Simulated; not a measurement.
# ScSi2, r2SCAN: a self-consistent calculation at fixed positions

Program: an electronic-structure code (development build), plane waves with its own PAW datasets. The cell is strained, with displaced atoms. It was generated, and needn't be a real material.

## Input

Lengths are in Å, energies in eV and positions fractional. Keys for the starting density, mixing and convergence are left out.

```yaml
crystal:
  lattice:
    - [3.6207, -0.021522, -0.017131]
    - [-1.828988, 3.188651, 0.031219]
    - [-0.018146, 0.027708, 3.862486]
  atoms:
    - { symbol: Sc, position: [0.004161, 0.009258, 0.009238] }
    - { symbol: Si, position: [0.326089, 0.657485, 0.491618] }
    - { symbol: Si, position: [0.663279, 0.318917, 0.498748] }
kpoints:
  mp_grid: { grid: [6, 6, 5], shift: [0.5, 0.5, 0.0] }
magnetization:
  spin_polarized: false
scf:
  occupations: { method: gaussian, width: 0.0254 }
  lower_state_search: "off"
hamiltonian:
  pseudopotentials: { kind: paw }
  xc: r2scan
basis:
  ecutwfc: 500
```

## Result

- Free energy: -3418.9192 eV per cell, -1139.6397 eV per atom (its zero depends on the PAW datasets)
- Energy extrapolated to zero smearing: -3418.9188 eV per cell
- Valence electrons: 19
- k-points at the start of the run: 90
- Spin: not polarised

Electrons near each atom are the smooth valence density's integral over a sphere (radii in Å: Sc 1.40, Si 1.40). The spheres may overlap, only waves up to 11 Å⁻¹ are summed, and the values aren't ionic charges.

| Atom | Electrons |
|---|---|
| Sc 1 | 9.72 |
| Si 2 | 4.33 |
| Si 3 | 4.33 |

Long-wave Fourier components of the smooth valence density, as its integral over the cell times exp(-iG·r), in electrons:

| h k l | d, Å | Re | Im |
|---|---|---|---|
| 0 0 1 | 3.862 | 3.79 | -0.57 |
| 0 1 0 | 3.178 | 5.38 | -0.50 |
| 1 -1 0 | 3.162 | 5.24 | 0.28 |
| 1 0 0 | 3.130 | 5.32 | -0.22 |
| 0 1 1 | 2.471 | 5.75 | -0.56 |
| 1 -1 -1 | 2.465 | 5.77 | 0.44 |
| 0 1 -1 | 2.437 | 5.61 | 0.02 |
| 1 0 -1 | 2.433 | 5.66 | 0.17 |
| 1 0 1 | 2.430 | 5.59 | -0.41 |
| 1 -1 1 | 2.428 | 5.69 | -0.14 |
| 0 0 2 | 1.931 | 3.82 | -0.43 |
| 1 -2 0 | 1.838 | 3.38 | 0.34 |
| 1 1 0 | 1.819 | 3.24 | -0.33 |
| 2 -1 0 | 1.810 | 3.18 | 0.02 |

This state isn't known to be the ground state.
